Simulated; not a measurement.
# S7RbP2In, a composed functional: a self-consistent calculation at fixed positions

Program: an electronic-structure code (development build), plane waves with its own PAW datasets. The cell is a known structure type with other elements put in, then strained and with its atoms displaced. It was generated, and needn't be a real material.

## Input

Lengths are in Å, energies in eV and positions fractional. Keys for the starting density, mixing and convergence are left out.

```yaml
crystal:
  lattice:
    - [4.642932, 5.268534, -0.075742]
    - [4.571077, -5.205458, -0.055627]
    - [1.123097, 0.019636, -6.393974]
  atoms:
    - { symbol: S, position: [0.707976, 0.630292, 0.306087] }
    - { symbol: S, position: [0.371391, 0.286645, 0.714979] }
    - { symbol: S, position: [0.887237, 0.523432, 0.80086] }
    - { symbol: S, position: [0.482525, 0.099685, 0.182746] }
    - { symbol: Rb, position: [0.923194, 0.087316, 0.494954] }
    - { symbol: P, position: [0.953692, 0.637369, 0.088884] }
    - { symbol: P, position: [0.357526, 0.047087, 0.921247] }
    - { symbol: In, position: [0.502015, 0.502181, 0.99167] }
    - { symbol: S, position: [0.023979, 0.966458, 0.987711] }
    - { symbol: S, position: [0.168594, 0.520336, 0.249887] }
    - { symbol: S, position: [0.479869, 0.826106, 0.740563] }
kpoints:
  mp_grid: { grid: [3, 3, 3], shift: [0.0, 0.5, 0.0] }
magnetization:
  spin_polarized: false
scf:
  occupations: { method: fermi_dirac }
  lower_state_search: "off"
hamiltonian:
  pseudopotentials: { kind: paw }
  xc: { exchange: { rpbe: 0.13, pbe: 0.87 }, correlation: pbe }
basis:
  ecutwfc: 420
```

## Result

- Free energy: -16701.9333 eV per cell, -1518.3576 eV per atom (its zero depends on the PAW datasets)
- Energy extrapolated to zero smearing: -16701.9332 eV per cell
- Valence electrons: 74
- k-points at the start of the run: 14
- Spin: not polarised

Electrons near each atom are the smooth valence density's integral over a sphere (radii in Å: S 1.32, Rb 1.40, P 1.39, In 1.40). The spheres may overlap, only waves up to 11 Å⁻¹ are summed, and the values aren't ionic charges.

| Atom | Electrons |
|---|---|
| S 1 | 5.33 |
| S 2 | 5.46 |
| S 3 | 5.22 |
| S 4 | 5.33 |
| Rb 5 | 7.44 |
| P 6 | 4.98 |
| P 7 | 5.16 |
| In 8 | 11.25 |
| S 9 | 5.27 |
| S 10 | 5.30 |
| S 11 | 5.24 |

Long-wave Fourier components of the smooth valence density, as its integral over the cell times exp(-iG·r), in electrons:

| h k l | d, Å | Re | Im |
|---|---|---|---|
| 1 0 0 | 6.892 | -7.05 | -0.23 |
| 0 1 0 | 6.805 | -7.09 | 0.95 |
| 0 0 1 | 6.377 | 16.0 | 0.93 |
| 1 -1 0 | 5.237 | 11.6 | -5.73 |
| 1 0 1 | 5.060 | -7.73 | -9.25 |
| 0 1 1 | 5.012 | -6.79 | 7.39 |
| 1 1 0 | 4.526 | 0.19 | -0.75 |
| 1 0 -1 | 4.376 | -11.9 | -0.63 |
| 0 1 -1 | 4.362 | -11.0 | 1.18 |
| 1 1 1 | 4.067 | 8.36 | 1.69 |
| 1 -1 1 | 4.054 | 5.15 | -10.3 |
| 1 -1 -1 | 4.040 | 3.80 | -12.4 |
| 2 0 0 | 3.446 | 17.4 | 9.50 |
| 1 1 -1 | 3.403 | -2.09 | 0.26 |

This state isn't known to be the ground state.
